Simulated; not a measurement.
# K2Ga2Al2O7, PBEsol: a self-consistent calculation at fixed positions

Program: an electronic-structure code (development build), plane waves with its own PAW datasets. The cell is a known structure type with other elements put in, at an estimated volume. It was generated, and needn't be a real material.

## Input

Lengths are in Å, energies in eV and positions fractional. Keys for the starting density, mixing and convergence are left out.

```yaml
crystal:
  lattice:
    - [5.495626, 0.0, 0.0]
    - [-2.747813, 4.759353, 0.0]
    - [0.0, 0.0, 7.8495]
  atoms:
    - { symbol: K, position: [0.33333, 0.66667, 0.58969] }
    - { symbol: K, position: [0.66667, 0.33333, 0.41031] }
    - { symbol: Ga, position: [0.33333, 0.66667, 0.15516] }
    - { symbol: Ga, position: [0.66667, 0.33333, 0.84484] }
    - { symbol: Al, position: [0.0, 0.0, 0.21158] }
    - { symbol: Al, position: [0.0, 0.0, 0.78842] }
    - { symbol: O, position: [0.16874, 0.83126, 0.2895] }
    - { symbol: O, position: [0.16874, 0.33748, 0.2895] }
    - { symbol: O, position: [0.66252, 0.83126, 0.2895] }
    - { symbol: O, position: [0.83126, 0.16874, 0.7105] }
    - { symbol: O, position: [0.33748, 0.16874, 0.7105] }
    - { symbol: O, position: [0.83126, 0.66252, 0.7105] }
    - { symbol: O, position: [0.0, 0.0, 0.0] }
kpoints:
  mp_grid: { grid: [4, 4, 3], shift: [0.0, 0.0, 0.5] }
magnetization:
  spin_polarized: false
scf:
  occupations: { method: cold, width: 0.0107 }
  lower_state_search: "off"
hamiltonian:
  pseudopotentials: { kind: paw }
  xc: pbesol
basis:
  ecutwfc: 420
```

## Result

- Free energy: -15499.4783 eV per cell, -1192.2676 eV per atom (its zero depends on the PAW datasets)
- Energy extrapolated to zero smearing: -15499.4783 eV per cell
- Valence electrons: 92
- k-points at the start of the run: 9
- Spin: not polarised

Electrons near each atom are the smooth valence density's integral over a sphere (radii in Å: K 1.40, Ga 1.40, Al 1.40, O 0.95). The spheres may overlap, only waves up to 11 Å⁻¹ are summed, and the values aren't ionic charges.

| Atom | Electrons |
|---|---|
| K 1 | 7.88 |
| K 2 | 7.88 |
| Ga 3 | 12.54 |
| Ga 4 | 12.54 |
| Al 5 | 5.28 |
| Al 6 | 5.28 |
| O 7 | 5.71 |
| O 8 | 5.71 |
| O 9 | 5.71 |
| O 10 | 5.71 |
| O 11 | 5.71 |
| O 12 | 5.71 |
| O 13 | 5.85 |

Long-wave Fourier components of the smooth valence density, as its integral over the cell times exp(-iG·r), in electrons:

| h k l | d, Å | Re | Im |
|---|---|---|---|
| 0 0 1 | 7.849 | -1.97 | 0.00 |
| 0 1 0 | 4.759 | -4.16 | 0.00 |
| 1 0 0 | 4.759 | -4.16 | 0.00 |
| 1 -1 0 | 4.759 | -4.16 | 0.00 |
| 0 1 1 | 4.070 | 22.4 | 0.00 |
| 0 1 -1 | 4.070 | -13.5 | 0.00 |
| 1 0 1 | 4.070 | -13.5 | 0.00 |
| 1 0 -1 | 4.070 | 22.4 | 0.00 |
| 1 -1 1 | 4.070 | 22.4 | 0.00 |
| 1 -1 -1 | 4.070 | -13.5 | 0.00 |
| 0 0 2 | 3.925 | -26.5 | 0.00 |
| 0 1 2 | 3.028 | 20.0 | 0.00 |
| 0 1 -2 | 3.028 | -17.4 | 0.00 |
| 1 0 2 | 3.028 | -17.4 | 0.00 |

This state isn't known to be the ground state.
